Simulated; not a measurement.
# Sn4S4, r2SCAN: a self-consistent calculation at fixed positions

Program: an electronic-structure code (development build), plane waves with its own PAW datasets. The cell matches entry 8104250 of the Crystallography Open Database, at 1.001 times its volume per atom.

## Input

Lengths are in Å, energies in eV and positions fractional. Keys for the starting density, mixing and convergence are left out.

```yaml
crystal:
  lattice:
    - [11.82378249, 0.0, 0.0]
    - [0.0, 3.98927619, 0.0]
    - [0.0, 0.0, 4.34138883]
  atoms:
    - { symbol: Sn, position: [0.118, 0.25, 0.115] }
    - { symbol: Sn, position: [0.382, 0.75, 0.615] }
    - { symbol: Sn, position: [0.618, 0.25, 0.385] }
    - { symbol: Sn, position: [0.882, 0.75, 0.885] }
    - { symbol: S, position: [0.85, 0.25, 0.478] }
    - { symbol: S, position: [0.65, 0.75, 0.978] }
    - { symbol: S, position: [0.35, 0.25, 0.022] }
    - { symbol: S, position: [0.15, 0.75, 0.522] }
kpoints:
  mp_grid: { grid: [2, 5, 4], shift: [0.0, 0.5, 0.0] }
magnetization:
  spin_polarized: false
scf:
  occupations: { method: cold, width: 0.0217 }
  lower_state_search: "off"
hamiltonian:
  pseudopotentials: { kind: paw }
  xc: r2scan
basis:
  ecutwfc: 500
```

## Result

- Free energy: -27781.4866 eV per cell, -3472.6858 eV per atom (its zero depends on the PAW datasets)
- Energy extrapolated to zero smearing: -27781.4866 eV per cell
- Valence electrons: 80
- k-points at the start of the run: 18
- Spin: not polarised

Electrons near each atom are the smooth valence density's integral over a sphere (radii in Å: Sn 1.40, S 1.32). The spheres may overlap, only waves up to 11 Å⁻¹ are summed, and the values aren't ionic charges.

| Atom | Electrons |
|---|---|
| Sn 1 | 12.02 |
| Sn 2 | 12.02 |
| Sn 3 | 12.02 |
| Sn 4 | 12.02 |
| S 5 | 5.27 |
| S 6 | 5.27 |
| S 7 | 5.27 |
| S 8 | 5.27 |

Long-wave Fourier components of the smooth valence density, as its integral over the cell times exp(-iG·r), in electrons:

| h k l | d, Å | Re | Im |
|---|---|---|---|
| 2 0 0 | 5.912 | -1.82 | 0.00 |
| 1 0 1 | 4.075 | 13.2 | 0.00 |
| 1 0 -1 | 4.075 | 13.2 | 0.00 |
| 2 0 1 | 3.499 | -22.1 | 0.00 |
| 2 0 -1 | 3.499 | 22.1 | 0.00 |
| 2 1 0 | 3.307 | -23.1 | 0.00 |
| 2 -1 0 | 3.307 | 23.1 | 0.00 |
| 4 0 0 | 2.956 | -39.6 | 0.00 |
| 0 1 1 | 2.938 | -22.3 | 0.00 |
| 0 1 -1 | 2.938 | 22.3 | 0.00 |
| 3 0 1 | 2.918 | -4.76 | 0.00 |
| 3 0 -1 | 2.918 | -4.76 | 0.00 |
| 1 1 1 | 2.851 | -23.5 | 0.00 |
| 1 1 -1 | 2.851 | -23.5 | 0.00 |

This state isn't known to be the ground state.
